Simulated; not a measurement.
# Ta5As4, PBE: a self-consistent calculation at fixed positions

Program: an electronic-structure code (development build), plane waves with its own PAW datasets. The cell is disordered. It was generated, and needn't be a real material.

## Input

Lengths are in Å, energies in eV and positions fractional. Keys for the starting density, mixing and convergence are left out.

```yaml
crystal:
  lattice:
    - [5.540414, 0.111865, -0.418182]
    - [-0.444683, 4.954035, -0.99681]
    - [0.127443, -0.129213, 6.472292]
  atoms:
    - { symbol: Ta, position: [0.512838, 0.779253, 0.818533] }
    - { symbol: As, position: [0.699052, 0.470176, 0.064667] }
    - { symbol: As, position: [0.678375, 0.921321, 0.25945] }
    - { symbol: As, position: [0.927406, 0.058899, 0.011823] }
    - { symbol: As, position: [0.744706, 0.207285, 0.720607] }
    - { symbol: Ta, position: [0.158188, 0.66985, 0.144207] }
    - { symbol: Ta, position: [0.474083, 0.38666, 0.400285] }
    - { symbol: Ta, position: [0.961958, 0.706097, 0.586] }
    - { symbol: Ta, position: [0.228321, 0.242497, 0.760135] }
kpoints:
  mp_grid: { grid: [3, 4, 3], shift: [0.5, 0.5, 0.5] }
magnetization:
  spin_polarized: false
scf:
  occupations: { method: fermi_dirac }
  lower_state_search: "off"
hamiltonian:
  pseudopotentials: { kind: paw }
  xc: pbe
basis:
  ecutwfc: 420
```

## Result

- Free energy: -69079.3690 eV per cell, -7675.4854 eV per atom (its zero depends on the PAW datasets)
- Energy extrapolated to zero smearing: -69079.2259 eV per cell
- Valence electrons: 125
- k-points at the start of the run: 18
- Spin: not polarised

Electrons near each atom are the smooth valence density's integral over a sphere (radii in Å: Ta 1.40, As 1.40). The spheres may overlap, only waves up to 11 Å⁻¹ are summed, and the values aren't ionic charges.

| Atom | Electrons |
|---|---|
| Ta 1 | 11.21 |
| As 2 | 14.59 |
| As 3 | 14.33 |
| As 4 | 14.56 |
| As 5 | 14.50 |
| Ta 6 | 11.06 |
| Ta 7 | 11.08 |
| Ta 8 | 10.95 |
| Ta 9 | 11.16 |

Long-wave Fourier components of the smooth valence density, as its integral over the cell times exp(-iG·r), in electrons:

| h k l | d, Å | Re | Im |
|---|---|---|---|
| 0 0 1 | 6.304 | 16.2 | 4.97 |
| 1 0 0 | 5.536 | -1.95 | 25.5 |
| 0 1 0 | 4.940 | 1.19 | -1.61 |
| 0 1 -1 | 4.388 | -10.3 | -3.83 |
| 1 0 -1 | 4.311 | 2.50 | 2.96 |
| 1 0 1 | 4.024 | 10.8 | 11.6 |
| 1 -1 0 | 3.815 | 4.62 | 7.09 |
| 1 1 0 | 3.569 | 13.2 | 11.7 |
| 0 1 1 | 3.528 | 17.8 | 4.04 |
| 1 -1 1 | 3.458 | -0.65 | 6.36 |
| 1 1 -1 | 3.421 | 1.61 | -17.4 |
| 0 0 2 | 3.152 | -10.1 | -11.6 |
| 1 -1 -1 | 3.099 | 2.77 | 11.6 |
| 0 1 -2 | 2.972 | -16.4 | -4.77 |

This state isn't known to be the ground state.
